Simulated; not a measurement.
# Ag2Hg2As2S6, PBE: a self-consistent calculation at fixed positions

Program: an electronic-structure code (development build), plane waves with its own PAW datasets. The cell is disordered. It was generated, and needn't be a real material.

## Input

Lengths are in Å, energies in eV and positions fractional. Keys for the starting density, mixing and convergence are left out.

```yaml
crystal:
  lattice:
    - [5.671418, 0.778647, -0.470972]
    - [0.361116, 6.775119, -0.248731]
    - [0.647962, 1.156735, 7.277341]
  atoms:
    - { symbol: Ag, position: [0.677557, 0.127437, 0.786093] }
    - { symbol: Ag, position: [0.526944, 0.803373, 0.483481] }
    - { symbol: Hg, position: [0.140312, 0.388481, 0.066426] }
    - { symbol: Hg, position: [0.442239, 0.278422, 0.407709] }
    - { symbol: As, position: [0.661813, 0.791026, 0.088518] }
    - { symbol: As, position: [0.014306, 0.851581, 0.564561] }
    - { symbol: S, position: [0.177504, 0.13177, 0.749249] }
    - { symbol: S, position: [0.169798, 0.769339, 0.210211] }
    - { symbol: S, position: [0.30995, 0.498128, 0.7109] }
    - { symbol: S, position: [0.936001, 0.414032, 0.42314] }
    - { symbol: S, position: [0.640336, 0.395359, 0.067195] }
    - { symbol: S, position: [0.839094, 0.527788, 0.755204] }
kpoints:
  mp_grid: { grid: [3, 3, 3], shift: [0.5, 0.0, 0.0] }
magnetization:
  spin_polarized: false
scf:
  occupations: { method: fermi_dirac }
  lower_state_search: "off"
hamiltonian:
  pseudopotentials: { kind: paw }
  xc: pbe
basis:
  ecutwfc: 420
```

## Result

- Free energy: -57925.1815 eV per cell, -4827.0985 eV per atom (its zero depends on the PAW datasets)
- Energy extrapolated to zero smearing: -57925.0474 eV per cell
- Valence electrons: 144
- k-points at the start of the run: 14
- Spin: not polarised

Electrons near each atom are the smooth valence density's integral over a sphere (radii in Å: Ag 1.40, Hg 1.40, As 1.40, S 1.32). The spheres may overlap, only waves up to 11 Å⁻¹ are summed, and the values aren't ionic charges.

| Atom | Electrons |
|---|---|
| Ag 1 | 17.84 |
| Ag 2 | 17.83 |
| Hg 3 | 18.45 |
| Hg 4 | 18.44 |
| As 5 | 13.46 |
| As 6 | 13.53 |
| S 7 | 5.01 |
| S 8 | 4.97 |
| S 9 | 5.04 |
| S 10 | 4.97 |
| S 11 | 5.04 |
| S 12 | 5.00 |

Long-wave Fourier components of the smooth valence density, as the integral over the cell of the density times exp(-iG·r), in electrons:

| h k l | d, Å | Re | Im |
|---|---|---|---|
| 0 0 1 | 7.339 | -12.8 | 1.81 |
| 0 1 0 | 6.615 | -1.89 | -4.90 |
| 1 0 0 | 5.638 | -16.3 | 4.93 |
| 0 1 1 | 5.241 | -8.16 | 3.49 |
| 1 1 0 | 4.758 | -22.1 | 19.6 |
| 0 1 -1 | 4.641 | -20.8 | -27.0 |
| 1 0 1 | 4.479 | 1.08 | 12.3 |
| 1 0 -1 | 4.464 | 27.1 | -1.58 |
| 1 1 1 | 4.168 | -22.3 | 12.4 |
| 1 -1 0 | 3.939 | 2.36 | 13.5 |
| 1 1 -1 | 3.837 | -5.10 | -18.8 |
| 0 0 2 | 3.670 | 20.5 | -8.99 |
| 1 -1 -1 | 3.577 | -5.61 | 32.2 |
| 0 1 2 | 3.389 | 17.7 | 21.7 |

This state isn't known to be the ground state.
